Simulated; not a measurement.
# V2Cl4, r2SCAN: a self-consistent calculation at fixed positions

Program: an electronic-structure code (development build), plane waves with its own PAW datasets. The cell is a known structure type with other elements put in, at an estimated volume. It was generated, and needn't be a real material.

## Input

Lengths are in Å, energies in eV and positions fractional. Keys for the starting density, mixing and convergence are left out.

```yaml
crystal:
  lattice:
    - [5.78227891, 0.0, 0.0]
    - [0.0, 5.78227891, 0.0]
    - [0.0, 0.0, 3.80099074]
  atoms:
    - { symbol: V, position: [0.0, 0.0, 0.0], spin: 3.0 }
    - { symbol: V, position: [0.5, 0.5, 0.5], spin: 3.0 }
    - { symbol: Cl, position: [0.304, 0.304, 0.0] }
    - { symbol: Cl, position: [0.696, 0.696, 0.0] }
    - { symbol: Cl, position: [0.804, 0.196, 0.5] }
    - { symbol: Cl, position: [0.196, 0.804, 0.5] }
kpoints:
  mp_grid: { grid: [3, 3, 5], shift: [0.5, 0.5, 0.0] }
magnetization:
  spin_polarized: true
scf:
  occupations: { method: fermi_dirac }
hamiltonian:
  pseudopotentials: { kind: paw }
  xc: r2scan
basis:
  ecutwfc: 500
```

## Result

- Free energy: -10178.2000 eV per cell, -1696.3667 eV per atom (its zero depends on the PAW datasets)
- Energy extrapolated to zero smearing: -10178.2000 eV per cell
- Valence electrons: 54
- k-points at the start of the run: 9
- Spin: collinear
- Total spin moment of the cell: about 6.0 μB

Electrons near each atom are the smooth valence density's integral over a sphere (radii in Å: V 1.40, Cl 1.28). The spheres may overlap, only waves up to 11 Å⁻¹ are summed, and the values aren't ionic charges. The spin moments are the program's own, from other spheres that don't overlap.

| Atom | Electrons | Spin moment, μB |
|---|---|---|
| V 1 | 11.94 | 2.49 |
| V 2 | 11.94 | 2.49 |
| Cl 3 | 6.32 | 0.01 |
| Cl 4 | 6.32 | 0.01 |
| Cl 5 | 6.32 | 0.01 |
| Cl 6 | 6.32 | 0.01 |

Long-wave Fourier components of the smooth valence density, as the integral over the cell of the density times exp(-iG·r), in electrons:

| h k l | d, Å | Re | Im |
|---|---|---|---|
| 1 1 0 | 4.089 | 21.8 | 0.00 |
| 1 -1 0 | 4.089 | 21.8 | 0.00 |
| 0 1 1 | 3.176 | 12.3 | 0.00 |
| 0 1 -1 | 3.176 | 12.3 | 0.00 |
| 1 0 1 | 3.176 | 12.3 | 0.00 |
| 1 0 -1 | 3.176 | 12.3 | 0.00 |
| 0 2 0 | 2.891 | 6.05 | 0.00 |
| 2 0 0 | 2.891 | 6.05 | 0.00 |
| 1 1 1 | 2.784 | -11.1 | 0.00 |
| 1 1 -1 | 2.784 | -11.1 | 0.00 |
| 1 -1 1 | 2.784 | 11.1 | 0.00 |
| 1 -1 -1 | 2.784 | 11.1 | 0.00 |
| 1 2 0 | 2.586 | 6.53 | 0.00 |
| 1 -2 0 | 2.586 | -6.53 | 0.00 |

This state isn't known to be the ground state.
